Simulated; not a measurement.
# Tm4Ni4Sb3K, PBE: a self-consistent calculation at fixed positions

Program: an electronic-structure code (development build), plane waves with its own PAW datasets. The cell is a crystal's, with a point defect. It was generated, and needn't be a real material.

## Input

Lengths are in Å, energies in eV and positions fractional. Keys for the starting density, mixing and convergence are left out.

```yaml
crystal:
  lattice:
    - [-3.178486, 6.331118, 3.208942]
    - [3.091608, -3.125108, 6.250105]
    - [3.150054, 3.157785, -0.012885]
  atoms:
    - { symbol: Tm, position: [0.252809, 0.376648, 0.875508] }
    - { symbol: Tm, position: [0.250028, 0.883696, 0.360315] }
    - { symbol: Tm, position: [0.750258, 0.124367, 0.618572] }
    - { symbol: Tm, position: [0.744419, 0.62049, 0.132636] }
    - { symbol: Ni, position: [0.125388, 0.184744, 0.435405] }
    - { symbol: Ni, position: [0.121672, 0.686934, 0.93499] }
    - { symbol: Ni, position: [0.624302, 0.937125, 0.184424] }
    - { symbol: Ni, position: [0.623573, 0.430457, 0.687714] }
    - { symbol: Sb, position: [0.001847, 0.997399, 0.007842] }
    - { symbol: Sb, position: [0.99178, 0.502727, 0.491941] }
    - { symbol: Sb, position: [0.50318, 0.750644, 0.739107] }
    - { symbol: K, position: [0.499459, 0.252862, 0.252369] }
kpoints:
  mp_grid: { grid: [3, 3, 4], shift: [0.0, 0.0, 0.5] }
magnetization:
  spin_polarized: false
scf:
  occupations: { method: methfessel_paxton, width: 0.2943 }
  lower_state_search: "off"
hamiltonian:
  pseudopotentials: { kind: paw }
  xc: pbe
basis:
  ecutwfc: 420
```

## Result

- Free energy: -95997.6546 eV per cell, -7999.8045 eV per atom (its zero depends on the PAW datasets)
- Energy extrapolated to zero smearing: -95997.5791 eV per cell
- Valence electrons: 218
- k-points at the start of the run: 18
- Spin: not polarised

Electrons near each atom are the smooth valence density's integral over a sphere (radii in Å: Tm 1.40, Ni 1.38, Sb 1.40, K 1.40). The spheres may overlap, only waves up to 11 Å⁻¹ are summed, and the values aren't ionic charges.

| Atom | Electrons |
|---|---|
| Tm 1 | 21.03 |
| Tm 2 | 21.04 |
| Tm 3 | 21.05 |
| Tm 4 | 21.04 |
| Ni 5 | 17.75 |
| Ni 6 | 17.72 |
| Ni 7 | 17.74 |
| Ni 8 | 17.78 |
| Sb 9 | 13.31 |
| Sb 10 | 13.29 |
| Sb 11 | 13.29 |
| K 12 | 8.24 |

Long-wave Fourier components of the smooth valence density, as its integral over the cell times exp(-iG·r), in electrons:

| h k l | d, Å | Re | Im |
|---|---|---|---|
| 0 1 0 | 7.535 | 0.71 | 4.46 |
| 1 0 0 | 7.348 | 4.58 | 0.82 |
| 1 -1 0 | 5.760 | 1.11 | 2.63 |
| 1 1 0 | 4.872 | 0.42 | -5.84 |
| 0 0 1 | 4.269 | -0.45 | 1.52 |
| 1 0 1 | 4.266 | -0.17 | -8.44 |
| 1 -1 1 | 3.802 | 2.41 | -0.73 |
| 0 1 1 | 3.784 | 4.74 | -0.36 |
| 0 2 0 | 3.768 | 7.37 | 0.73 |
| 2 0 0 | 3.674 | -32.1 | -59.6 |
| 0 1 -1 | 3.649 | -33.2 | 60.6 |
| 1 1 1 | 3.629 | -35.3 | 58.8 |
| 1 -2 0 | 3.604 | -31.4 | 58.2 |
| 2 -1 0 | 3.542 | -1.87 | -7.39 |

This state isn't known to be the ground state.
